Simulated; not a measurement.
# Ru2Si2Co2O6BaPr, PBE: a self-consistent calculation at fixed positions

Program: an electronic-structure code (development build), plane waves with its own PAW datasets. The cell is a stack of two films. It was generated, and needn't be a real material.

## Input

Lengths are in Å, energies in eV and positions fractional. Keys for the starting density, mixing and convergence are left out.

```yaml
crystal:
  lattice:
    - [3.460867, -0.018222, 0.009259]
    - [0.018222, -3.335243, -0.010353]
    - [0.040143, 0.044885, 14.922232]
  atoms:
    - { symbol: Ru, position: [0.432631, 0.0221, 0.027721] }
    - { symbol: Ru, position: [0.338754, 0.931492, 0.194776] }
    - { symbol: Si, position: [0.882884, 0.541477, 0.126809] }
    - { symbol: Si, position: [0.871649, 0.510237, 0.283903] }
    - { symbol: Co, position: [0.890036, 0.854023, 0.907938] }
    - { symbol: Co, position: [0.965064, 0.830359, 0.582644] }
    - { symbol: O, position: [0.452387, 0.818599, 0.912723] }
    - { symbol: O, position: [0.908138, 0.392285, 0.894264] }
    - { symbol: O, position: [0.388637, 0.82716, 0.618281] }
    - { symbol: O, position: [0.898872, 0.401011, 0.606811] }
    - { symbol: Ba, position: [0.425002, 0.421312, 0.743288] }
    - { symbol: Pr, position: [0.443953, 0.341357, 0.432645] }
    - { symbol: O, position: [0.915139, 0.90028, 0.747922] }
    - { symbol: O, position: [0.928125, 0.869123, 0.42618] }
kpoints:
  mp_grid: { grid: [5, 5, 2], shift: [0.0, 0.0, 0.0] }
magnetization:
  spin_polarized: false
scf:
  occupations: { method: fermi_dirac }
  lower_state_search: "off"
hamiltonian:
  pseudopotentials: { kind: paw }
  xc: pbe
basis:
  ecutwfc: 420
```

## Result

- Free energy: -39560.9432 eV per cell, -2825.7817 eV per atom (its zero depends on the PAW datasets)
- Energy extrapolated to zero smearing: -39560.5760 eV per cell
- Valence electrons: 133
- k-points at the start of the run: 26
- Spin: not polarised

Electrons near each atom are the smooth valence density's integral over a sphere (radii in Å: Ru 1.40, Si 1.40, Co 1.39, O 0.95, Ba 1.40, Pr 1.40). The spheres may overlap, only waves up to 11 Å⁻¹ are summed, and the values aren't ionic charges.

| Atom | Electrons |
|---|---|
| Ru 1 | 15.38 |
| Ru 2 | 15.34 |
| Si 3 | 3.66 |
| Si 4 | 3.42 |
| Co 5 | 19.96 |
| Co 6 | 19.57 |
| O 7 | 6.07 |
| O 8 | 5.92 |
| O 9 | 5.90 |
| O 10 | 5.98 |
| Ba 11 | 7.74 |
| Pr 12 | 10.60 |
| O 13 | 5.66 |
| O 14 | 5.64 |

Long-wave Fourier components of the smooth valence density, as its integral over the cell times exp(-iG·r), in electrons:

| h k l | d, Å | Re | Im |
|---|---|---|---|
| 0 0 1 | 14.922 | 5.61 | 15.8 |
| 0 0 2 | 7.461 | 16.4 | -4.02 |
| 0 0 3 | 4.974 | -2.47 | 23.2 |
| 0 0 4 | 3.731 | -14.7 | 17.1 |
| 1 0 0 | 3.461 | 7.76 | 1.05 |
| 1 0 1 | 3.375 | -27.3 | 17.0 |
| 1 0 -1 | 3.367 | 1.95 | -19.3 |
| 0 1 0 | 3.335 | 28.1 | 26.9 |
| 0 1 -1 | 3.259 | 24.3 | 4.17 |
| 0 1 1 | 3.251 | 4.32 | -1.67 |
| 1 0 2 | 3.146 | -10.5 | 9.53 |
| 1 0 -2 | 3.133 | 15.9 | 2.86 |
| 0 1 -2 | 3.052 | 3.66 | 10.6 |
| 0 1 2 | 3.038 | 12.4 | -2.81 |

This state isn't known to be the ground state.
